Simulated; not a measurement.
# Cs3Cl6Sc, PBEsol: a self-consistent calculation at fixed positions

Program: an electronic-structure code (development build), plane waves with its own PAW datasets. The cell is a known structure type with other elements put in, at an estimated volume. It was generated, and needn't be a real material.

## Input

Lengths are in Å, energies in eV and positions fractional. Keys for the starting density, mixing and convergence are left out.

```yaml
crystal:
  lattice:
    - [0.0, 5.44887, 5.44887]
    - [5.44887, 0.0, 5.44887]
    - [5.44887, 5.44887, 0.0]
  atoms:
    - { symbol: Cs, position: [0.25, 0.25, 0.25] }
    - { symbol: Cs, position: [0.75, 0.75, 0.75] }
    - { symbol: Cs, position: [0.5, 0.5, 0.5] }
    - { symbol: Cl, position: [0.2299, 0.7701, 0.7701] }
    - { symbol: Cl, position: [0.7701, 0.2299, 0.7701] }
    - { symbol: Cl, position: [0.7701, 0.2299, 0.2299] }
    - { symbol: Cl, position: [0.2299, 0.7701, 0.2299] }
    - { symbol: Cl, position: [0.7701, 0.7701, 0.2299] }
    - { symbol: Cl, position: [0.2299, 0.2299, 0.7701] }
    - { symbol: Sc, position: [0.0, 0.0, 0.0] }
kpoints:
  mp_grid: { grid: [3, 3, 3], shift: [0.0, 0.0, 0.0] }
magnetization:
  spin_polarized: false
scf:
  occupations: { method: fermi_dirac }
  lower_state_search: "off"
hamiltonian:
  pseudopotentials: { kind: paw }
  xc: pbesol
basis:
  ecutwfc: 420
```

## Result

- Free energy: -25253.7502 eV per cell, -2525.3750 eV per atom (its zero depends on the PAW datasets)
- Energy extrapolated to zero smearing: -25253.7502 eV per cell
- Valence electrons: 80
- k-points at the start of the run: 4
- Spin: not polarised

Electrons near each atom are the smooth valence density's integral over a sphere (radii in Å: Cs 1.40, Cl 1.28, Sc 1.40). The spheres may overlap, only waves up to 11 Å⁻¹ are summed, and the values aren't ionic charges.

| Atom | Electrons |
|---|---|
| Cs 1 | 6.67 |
| Cs 2 | 6.67 |
| Cs 3 | 6.81 |
| Cl 4 | 6.23 |
| Cl 5 | 6.23 |
| Cl 6 | 6.23 |
| Cl 7 | 6.23 |
| Cl 8 | 6.23 |
| Cl 9 | 6.23 |
| Sc 10 | 9.56 |

Long-wave Fourier components of the smooth valence density, as its integral over the cell times exp(-iG·r), in electrons:

| h k l | d, Å | Re | Im |
|---|---|---|---|
| 0 0 1 | 6.292 | 7.05 | 0.00 |
| 0 1 0 | 6.292 | 7.05 | 0.00 |
| 1 0 0 | 6.292 | 7.05 | 0.00 |
| 1 1 1 | 6.292 | 7.05 | 0.00 |
| 0 1 1 | 5.449 | 14.7 | 0.00 |
| 1 0 1 | 5.449 | 14.7 | 0.00 |
| 1 1 0 | 5.449 | 14.7 | 0.00 |
| 0 1 -1 | 3.853 | 12.0 | 0.00 |
| 1 0 -1 | 3.853 | 12.0 | 0.00 |
| 1 1 2 | 3.853 | 12.0 | 0.00 |
| 1 2 1 | 3.853 | 12.0 | 0.00 |
| 1 -1 0 | 3.853 | 12.0 | 0.00 |
| 2 1 1 | 3.853 | 12.0 | 0.00 |
| 0 1 2 | 3.286 | 2.12 | 0.00 |

This state isn't known to be the ground state.
